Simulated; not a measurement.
# Zr8S16, PBE: a self-consistent calculation at fixed positions

Program: an electronic-structure code (development build), plane waves with its own PAW datasets. The cell is strained, with displaced atoms. It was generated, and needn't be a real material.

## Input

Lengths are in Å, energies in eV and positions fractional. Keys for the starting density, mixing and convergence are left out.

```yaml
crystal:
  lattice:
    - [3.545667, 5.986468, -0.071447]
    - [-3.618861, 5.962249, 5.849381]
    - [3.746215, -6.168733, 6.150327]
  atoms:
    - { symbol: Zr, position: [0.998049, 0.998244, 0.997735] }
    - { symbol: Zr, position: [0.008799, 0.49465, 0.496463] }
    - { symbol: Zr, position: [0.999642, 0.75122, 0.253193] }
    - { symbol: Zr, position: [0.999397, 0.252661, 0.746064] }
    - { symbol: Zr, position: [0.502498, 0.005627, 0.996028] }
    - { symbol: Zr, position: [0.492462, 0.50325, 0.50363] }
    - { symbol: Zr, position: [0.50082, 0.746505, 0.250897] }
    - { symbol: Zr, position: [0.498954, 0.250664, 0.753871] }
    - { symbol: S, position: [0.167428, 0.20681, 0.035542] }
    - { symbol: S, position: [0.165725, 0.7044, 0.538669] }
    - { symbol: S, position: [0.168484, 0.958859, 0.297119] }
    - { symbol: S, position: [0.169387, 0.457718, 0.790137] }
    - { symbol: S, position: [0.663858, 0.206901, 0.040163] }
    - { symbol: S, position: [0.666995, 0.706965, 0.543887] }
    - { symbol: S, position: [0.656958, 0.955786, 0.289586] }
    - { symbol: S, position: [0.665706, 0.459087, 0.790034] }
    - { symbol: S, position: [0.332158, 0.537888, 0.210652] }
    - { symbol: S, position: [0.336368, 0.043998, 0.709504] }
    - { symbol: S, position: [0.328994, 0.290448, 0.457846] }
    - { symbol: S, position: [0.333974, 0.788368, 0.959266] }
    - { symbol: S, position: [0.830378, 0.537728, 0.208729] }
    - { symbol: S, position: [0.829147, 0.045103, 0.712975] }
    - { symbol: S, position: [0.832616, 0.292235, 0.458916] }
    - { symbol: S, position: [0.835367, 0.789376, 0.958455] }
kpoints:
  mp_grid: { grid: [3, 2, 2], shift: [0.0, 0.5, 0.5] }
magnetization:
  spin_polarized: false
scf:
  occupations: { method: gaussian, width: 0.0256 }
  lower_state_search: "off"
hamiltonian:
  pseudopotentials: { kind: paw }
  xc: pbe
total_charge: 2
basis:
  ecutwfc: 420
```

## Result

- Free energy: -47954.1226 eV per cell, -1998.0884 eV per atom (its zero depends on the PAW datasets)
- Energy extrapolated to zero smearing: -47954.1196 eV per cell
- Valence electrons: 190
- k-points at the start of the run: 6
- Spin: not polarised

Electrons near each atom are the smooth valence density's integral over a sphere (radii in Å: Zr 1.40, S 1.32). The spheres may overlap, only waves up to 11 Å⁻¹ are summed, and the values aren't ionic charges.

| Atom | Electrons |
|---|---|
| Zr 1 | 10.07 |
| Zr 2 | 10.13 |
| Zr 3 | 10.06 |
| Zr 4 | 10.10 |
| Zr 5 | 10.11 |
| Zr 6 | 10.11 |
| Zr 7 | 10.09 |
| Zr 8 | 10.14 |
| S 9 | 5.37 |
| S 10 | 5.43 |
| S 11 | 5.33 |
| S 12 | 5.38 |
| S 13 | 5.42 |
| S 14 | 5.33 |
| S 15 | 5.36 |
| S 16 | 5.37 |
| S 17 | 5.34 |
| S 18 | 5.40 |
| S 19 | 5.38 |
| S 20 | 5.32 |
| S 21 | 5.35 |
| S 22 | 5.38 |
| S 23 | 5.36 |
| S 24 | 5.35 |

Long-wave Fourier components of the smooth valence density, as its integral over the cell times exp(-iG·r), in electrons:

| h k l | d, Å | Re | Im |
|---|---|---|---|
| 0 0 1 | 8.820 | -0.34 | 0.72 |
| 0 1 0 | 8.504 | -0.76 | -0.75 |
| 0 1 -1 | 6.256 | 0.02 | -0.74 |
| 1 0 0 | 6.138 | -0.59 | -0.90 |
| 1 0 -1 | 6.071 | -0.55 | 1.93 |
| 1 1 -1 | 6.022 | 0.49 | 0.90 |
| 0 1 1 | 5.996 | 77.7 | -0.02 |
| 1 1 0 | 5.964 | -0.51 | 1.08 |
| 0 0 2 | 4.410 | 0.04 | 1.82 |
| 1 0 1 | 4.399 | -0.81 | 0.96 |
| 1 -1 0 | 4.359 | 0.01 | 1.16 |
| 1 1 -2 | 4.354 | 0.98 | 1.51 |
| 1 0 -2 | 4.326 | -0.04 | -1.49 |
| 1 -1 -1 | 4.289 | 0.32 | -1.88 |

This state isn't known to be the ground state.
